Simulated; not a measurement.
# CdN, PBEsol: a self-consistent calculation at fixed positions

Program: an electronic-structure code (development build), plane waves with its own PAW datasets. The cell is a known structure type with other elements put in, at an estimated volume. It was generated, and needn't be a real material.

## Input

Lengths are in Å, energies in eV and positions fractional. Keys for the starting density, mixing and convergence are left out.

```yaml
crystal:
  lattice:
    - [0.0, 2.416823, 2.416823]
    - [2.416823, 0.0, 2.416823]
    - [2.416823, 2.416823, 0.0]
  atoms:
    - { symbol: Cd, position: [0.0, 0.0, 0.0] }
    - { symbol: "N", position: [0.5, 0.5, 0.5] }
kpoints:
  mp_grid: { grid: [6, 6, 6], shift: [0.0, 0.0, 0.0] }
magnetization:
  spin_polarized: false
scf:
  occupations: { method: fermi_dirac }
  lower_state_search: "off"
hamiltonian:
  pseudopotentials: { kind: paw }
  xc: pbesol
basis:
  ecutwfc: 420
```

## Result

- Free energy: -8560.5926 eV per cell, -4280.2963 eV per atom (its zero depends on the PAW datasets)
- Energy extrapolated to zero smearing: -8560.5640 eV per cell
- Valence electrons: 25
- k-points at the start of the run: 16
- Spin: not polarised

Electrons near each atom are the smooth valence density's integral over a sphere (radii in Å: Cd 1.40, N 1.02). The spheres may overlap, only waves up to 11 Å⁻¹ are summed, and the values aren't ionic charges.

| Atom | Electrons |
|---|---|
| Cd 1 | 18.71 |
| N 2 | 4.51 |

Long-wave Fourier components of the smooth valence density, as its integral over the cell times exp(-iG·r), in electrons:

| h k l | d, Å | Re | Im |
|---|---|---|---|
| 0 0 1 | 2.791 | 9.63 | 0.00 |
| 0 1 0 | 2.791 | 9.63 | 0.00 |
| 1 0 0 | 2.791 | 9.63 | 0.00 |
| 1 1 1 | 2.791 | 9.63 | 0.00 |
| 0 1 1 | 2.417 | 14.0 | 0.00 |
| 1 0 1 | 2.417 | 14.0 | 0.00 |
| 1 1 0 | 2.417 | 14.0 | 0.00 |
| 0 1 -1 | 1.709 | 8.81 | 0.00 |
| 1 0 -1 | 1.709 | 8.81 | 0.00 |
| 1 1 2 | 1.709 | 8.81 | 0.00 |
| 1 2 1 | 1.709 | 8.81 | 0.00 |
| 1 -1 0 | 1.709 | 8.81 | 0.00 |
| 2 1 1 | 1.709 | 8.81 | 0.00 |
| 0 1 2 | 1.457 | 4.66 | 0.00 |

This state isn't known to be the ground state.
